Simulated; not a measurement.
# CaSe, a composed functional: a self-consistent calculation at fixed positions

Program: an electronic-structure code (development build), plane waves with its own PAW datasets. The cell is strained, with displaced atoms. It was generated, and needn't be a real material.

## Input

Lengths are in Å, energies in eV and positions fractional. Keys for the starting density, mixing and convergence are left out.

```yaml
crystal:
  lattice:
    - [-0.011557, 2.76582, 2.743472]
    - [3.013749, -0.132671, 2.864587]
    - [2.977574, 2.85076, -0.096497]
  atoms:
    - { symbol: Ca, position: [0.007244, 0.98674, 0.013097] }
    - { symbol: Se, position: [0.499876, 0.498143, 0.495253] }
kpoints:
  mp_grid: { grid: [6, 5, 5], shift: [0.5, 0.5, 0.0] }
magnetization:
  spin_polarized: false
scf:
  occupations: { method: fermi_dirac, width: 0.0607 }
  lower_state_search: "off"
hamiltonian:
  pseudopotentials: { kind: paw }
  xc: { exchange: { rpbe: 0.9, slater: 0.1 }, correlation: pbe }
basis:
  ecutwfc: 420
```

## Result

- Free energy: -7280.1670 eV per cell, -3640.0835 eV per atom (its zero depends on the PAW datasets)
- Energy extrapolated to zero smearing: -7280.1670 eV per cell
- Valence electrons: 26
- k-points at the start of the run: 75
- Spin: not polarised

Electrons near each atom are the smooth valence density's integral over a sphere (radii in Å: Ca 1.40, Se 1.40). The spheres may overlap, only waves up to 11 Å⁻¹ are summed, and the values aren't ionic charges.

| Atom | Electrons |
|---|---|
| Ca 1 | 8.49 |
| Se 2 | 15.19 |

Long-wave Fourier components of the smooth valence density, as its integral over the cell times exp(-iG·r), in electrons:

| h k l | d, Å | Re | Im |
|---|---|---|---|
| 0 1 0 | 3.471 | -5.75 | 0.39 |
| 0 0 1 | 3.415 | -5.69 | -0.87 |
| 1 0 0 | 3.276 | -5.56 | -0.29 |
| 1 1 1 | 3.259 | -5.54 | -0.76 |
| 0 1 1 | 3.001 | 16.6 | 0.46 |
| 1 0 1 | 2.868 | 16.0 | -0.36 |
| 1 1 0 | 2.846 | 15.9 | 0.33 |
| 0 1 -1 | 2.101 | 11.9 | 0.48 |
| 1 -1 0 | 2.090 | 11.9 | -0.58 |
| 1 2 1 | 2.073 | 11.8 | 0.58 |
| 1 0 -1 | 2.057 | 11.7 | -0.09 |
| 1 1 2 | 2.057 | 11.7 | 0.10 |
| 2 1 1 | 1.948 | 10.9 | 0.02 |
| 0 2 1 | 1.819 | -3.89 | -0.10 |

This state isn't known to be the ground state.
